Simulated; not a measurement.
# In, r2SCAN: a self-consistent calculation at fixed positions

Program: an electronic-structure code (development build), plane waves with its own PAW datasets. The system is an isolated atom, molecule or cluster in a periodic box.

## Input

Lengths are in Å, energies in eV and positions fractional. Keys for the starting density, mixing and convergence are left out.

```yaml
crystal:
  lattice:
    - [9.77009, 0.0, 0.0]
    - [0.0, 9.77009, 0.0]
    - [0.0, 0.0, 9.77009]
  atoms:
    - { symbol: In, position: [0.5, 0.5, 0.5], spin: 1.0 }
kpoints:
  mp_grid: { grid: [1, 1, 1], shift: [0.0, 0.0, 0.0] }
magnetization:
  spin_polarized: true
scf:
  occupations: { method: fermi_dirac }
hamiltonian:
  pseudopotentials: { kind: paw }
  xc: r2scan
basis:
  ecutwfc: 500
```

## Result

- Free energy: -5609.4260 eV per cell, -5609.4260 eV per atom (its zero depends on the PAW datasets)
- Energy extrapolated to zero smearing: -5609.3975 eV per cell
- Valence electrons: 13
- k-points at the start of the run: 1 (the crystal's symmetry wasn't imposed)
- Spin: collinear
- Total spin moment of the cell: about 1.0 μB

Electrons near each atom are the smooth valence density's integral over a sphere (radii in Å: In 1.40). The spheres may overlap, only waves up to 11 Å⁻¹ are summed, and the values aren't ionic charges. The spin moments are the program's own, from other spheres that don't overlap.

| Atom | Electrons | Spin moment, μB |
|---|---|---|
| In 1 | 11.23 | 0.99 |

Long-wave Fourier components of the smooth valence density, as its integral over the cell times exp(-iG·r), in electrons:

| h k l | d, Å | Re | Im |
|---|---|---|---|
| 0 0 1 | 9.770 | -12.1 | 0.00 |
| 0 1 0 | 9.770 | -12.1 | 0.00 |
| 1 0 0 | 9.770 | -12.1 | 0.00 |
| 0 1 1 | 6.909 | 11.6 | 0.00 |
| 0 1 -1 | 6.909 | 11.3 | 0.00 |
| 1 0 1 | 6.909 | 11.6 | 0.00 |
| 1 0 -1 | 6.909 | 11.3 | 0.00 |
| 1 1 0 | 6.909 | 11.3 | 0.00 |
| 1 -1 0 | 6.909 | 11.6 | 0.00 |
| 1 1 1 | 5.641 | -10.9 | 0.00 |
| 1 1 -1 | 5.641 | -10.4 | 0.00 |
| 1 -1 1 | 5.641 | -10.9 | 0.00 |
| 1 -1 -1 | 5.641 | -10.9 | 0.00 |
| 0 0 2 | 4.885 | 10.2 | 0.00 |

This state isn't known to be the ground state.
